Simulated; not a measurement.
# Co2I2S2, a composed functional: a self-consistent calculation at fixed positions

Program: an electronic-structure code (development build), plane waves with its own PAW datasets. The cell is a known structure type with other elements put in, then strained and with its atoms displaced. It was generated, and needn't be a real material.

## Input

Lengths are in Å, energies in eV and positions fractional. Keys for the starting density, mixing and convergence are left out.

```yaml
crystal:
  lattice:
    - [5.185266, -0.065852, 0.016476]
    - [-0.079082, 6.162159, 0.092679]
    - [0.012199, 0.05714, 3.797165]
  atoms:
    - { symbol: Co, position: [0.286436, 0.997, 0.00483] }
    - { symbol: Co, position: [0.754174, 0.51171, 0.539948] }
    - { symbol: I, position: [0.046215, 0.412125, 0.020589] }
    - { symbol: I, position: [0.996954, 0.874128, 0.485685] }
    - { symbol: S, position: [0.47101, 0.609273, 0.998152] }
    - { symbol: S, position: [0.533634, 0.150943, 0.544275] }
kpoints:
  mp_grid: { grid: [4, 3, 5], shift: [0.0, 0.0, 0.0] }
magnetization:
  spin_polarized: false
scf:
  occupations: { method: cold, width: 0.2633 }
  lower_state_search: "off"
hamiltonian:
  pseudopotentials: { kind: paw }
  xc: { exchange: b88, correlation: pbe }
basis:
  ecutwfc: 420
```

## Result

- Free energy: -27146.6429 eV per cell, -4524.4405 eV per atom (its zero depends on the PAW datasets)
- Energy extrapolated to zero smearing: -27146.6298 eV per cell
- Valence electrons: 80
- k-points at the start of the run: 31
- Spin: not polarised

Electrons near each atom are the smooth valence density's integral over a sphere (radii in Å: Co 1.39, I 1.40, S 1.32). The spheres may overlap, only waves up to 11 Å⁻¹ are summed, and the values aren't ionic charges.

| Atom | Electrons |
|---|---|
| Co 1 | 16.59 |
| Co 2 | 16.76 |
| I 3 | 15.16 |
| I 4 | 15.19 |
| S 5 | 5.24 |
| S 6 | 5.19 |

Long-wave Fourier components of the smooth valence density, as its integral over the cell times exp(-iG·r), in electrons:

| h k l | d, Å | Re | Im |
|---|---|---|---|
| 0 1 0 | 6.159 | -3.00 | 3.29 |
| 1 0 0 | 5.184 | 15.2 | -3.15 |
| 1 -1 0 | 4.017 | -2.56 | -27.0 |
| 1 1 0 | 3.917 | -5.93 | -20.5 |
| 0 0 1 | 3.796 | 0.39 | 1.47 |
| 0 1 1 | 3.276 | 5.59 | -12.5 |
| 0 1 -1 | 3.189 | 5.05 | -6.96 |
| 0 2 0 | 3.079 | 29.5 | 12.9 |
| 1 0 1 | 3.073 | -7.86 | -31.6 |
| 1 0 -1 | 3.052 | 0.28 | -26.0 |
| 1 -1 -1 | 2.779 | -16.7 | 16.6 |
| 1 1 1 | 2.760 | -11.5 | -12.2 |
| 1 -1 1 | 2.740 | -9.93 | 16.3 |
| 1 1 -1 | 2.693 | -16.0 | -12.0 |

This state isn't known to be the ground state.
